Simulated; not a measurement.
# SrCl6Li, B3LYP: a self-consistent calculation at fixed positions

Program: an electronic-structure code (development build), plane waves with its own PAW datasets. The cell is a known structure type with other elements put in, at an estimated volume. It was generated, and needn't be a real material.

## Input

Lengths are in Å, energies in eV and positions fractional. Keys for the starting density, mixing and convergence are left out.

```yaml
crystal:
  lattice:
    - [4.426221, 2.555478, 2.848708]
    - [-4.426221, 2.555478, 2.848708]
    - [0.0, -5.110956, 2.848708]
  atoms:
    - { symbol: Sr, position: [0.5, 0.5, 0.5] }
    - { symbol: Cl, position: [0.263, 0.888, 0.263] }
    - { symbol: Cl, position: [0.263, 0.263, 0.888] }
    - { symbol: Cl, position: [0.888, 0.263, 0.263] }
    - { symbol: Cl, position: [0.737, 0.112, 0.737] }
    - { symbol: Cl, position: [0.112, 0.737, 0.737] }
    - { symbol: Cl, position: [0.737, 0.737, 0.112] }
    - { symbol: Li, position: [0.0, 0.0, 0.0] }
kpoints:
  mp_grid: { grid: [2, 2, 2], shift: [0, 0, 0] }
magnetization:
  spin_polarized: false
scf:
  occupations: { method: gaussian, width: 0.0122 }
hamiltonian:
  pseudopotentials: { kind: paw }
  xc: b3lyp
basis:
  ecutwfc: 420
```

## Result

The hybrid ran on the mesh above. Its free energy and density were then corrected to a 3×3×3 mesh, by adding the change that a BLYP run showed between the two meshes.

- Free energy: -10277.4641 eV per cell, -1284.6830 eV per atom (its zero depends on the PAW datasets)
- Valence electrons: 55
- k-points at the start of the run: 4
- Spin: not polarised

Electrons near each atom are the smooth valence density's integral over a sphere (radii in Å: Sr 1.40, Cl 1.28, Li 1.40). The spheres may overlap, only waves up to 11 Å⁻¹ are summed, and the values aren't ionic charges.

| Atom | Electrons |
|---|---|
| Sr 1 | 7.84 |
| Cl 2 | 6.08 |
| Cl 3 | 6.08 |
| Cl 4 | 6.08 |
| Cl 5 | 6.08 |
| Cl 6 | 6.08 |
| Cl 7 | 6.08 |
| Li 8 | 3.71 |

Long-wave Fourier components of the smooth valence density, as its integral over the cell times exp(-iG·r), in electrons:

| h k l | d, Å | Re | Im |
|---|---|---|---|
| 0 0 1 | 5.707 | 2.01 | 0.00 |
| 0 1 0 | 5.707 | 2.01 | 0.00 |
| 1 0 0 | 5.707 | 2.01 | 0.00 |
| 0 1 -1 | 4.426 | 4.35 | 0.00 |
| 1 0 -1 | 4.426 | 4.35 | 0.00 |
| 1 -1 0 | 4.426 | 4.35 | 0.00 |
| 1 1 0 | 3.732 | 9.35 | 0.00 |
| 0 1 1 | 3.732 | 9.35 | 0.00 |
| 1 0 1 | 3.732 | 9.35 | 0.00 |
| 1 1 -1 | 3.498 | 4.13 | 0.00 |
| 1 -1 1 | 3.498 | 4.13 | 0.00 |
| 1 -1 -1 | 3.498 | 4.13 | 0.00 |
| 0 0 2 | 2.853 | -5.58 | 0.00 |
| 0 2 0 | 2.853 | -5.58 | 0.00 |

This state isn't known to be the ground state.
